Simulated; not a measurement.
# Sb2S, r2SCAN0: a self-consistent calculation at fixed positions

Program: an electronic-structure code (development build), plane waves with its own PAW datasets. The cell is a known structure type with other elements put in, at an estimated volume. It was generated, and needn't be a real material.

## Input

Lengths are in Å, energies in eV and positions fractional. Keys for the starting density, mixing and convergence are left out.

```yaml
crystal:
  lattice:
    - [0.0, 3.842967, 3.842967]
    - [3.842967, 0.0, 3.842967]
    - [3.842967, 3.842967, 0.0]
  atoms:
    - { symbol: Sb, position: [0.25, 0.25, 0.25] }
    - { symbol: Sb, position: [0.75, 0.75, 0.75] }
    - { symbol: S, position: [0.0, 0.0, 0.0] }
kpoints:
  mp_grid: { grid: [2, 2, 2], shift: [0, 0, 0] }
magnetization:
  spin_polarized: false
scf:
  occupations: { method: fermi_dirac }
hamiltonian:
  pseudopotentials: { kind: paw }
  xc: r2scan0
basis:
  ecutwfc: 500
```

## Result

The hybrid ran on the mesh above. Its free energy and density were then corrected to a 4×4×4 mesh, by adding the change that an r2SCAN run showed between the two meshes.

- Free energy: -13899.6467 eV per cell, -4633.2156 eV per atom (its zero depends on the PAW datasets)
- Valence electrons: 36
- k-points at the start of the run: 3
- Spin: not polarised

Electrons near each atom are the smooth valence density's integral over a sphere (radii in Å: Sb 1.40, S 1.32). The spheres may overlap, only waves up to 11 Å⁻¹ are summed, and the values aren't ionic charges.

| Atom | Electrons |
|---|---|
| Sb 1 | 12.67 |
| Sb 2 | 12.67 |
| S 3 | 4.88 |

Long-wave Fourier components of the smooth valence density, as its integral over the cell times exp(-iG·r), in electrons:

| h k l | d, Å | Re | Im |
|---|---|---|---|
| 0 1 0 | 4.438 | 4.11 | 0.00 |
| 1 0 0 | 4.438 | 4.11 | 0.00 |
| 0 0 1 | 4.438 | 4.11 | 0.00 |
| 1 1 1 | 4.438 | 4.11 | 0.00 |
| 1 1 0 | 3.843 | -17.2 | 0.00 |
| 0 1 1 | 3.843 | -17.2 | 0.00 |
| 1 0 1 | 3.843 | -17.2 | 0.00 |
| 1 -1 0 | 2.717 | 18.1 | 0.00 |
| 0 1 -1 | 2.717 | 18.1 | 0.00 |
| 1 0 -1 | 2.717 | 18.1 | 0.00 |
| 1 2 1 | 2.717 | 18.1 | 0.00 |
| 2 1 1 | 2.717 | 18.1 | 0.00 |
| 1 1 2 | 2.717 | 18.1 | 0.00 |
| 0 2 1 | 2.317 | 1.27 | 0.00 |

This state isn't known to be the ground state.
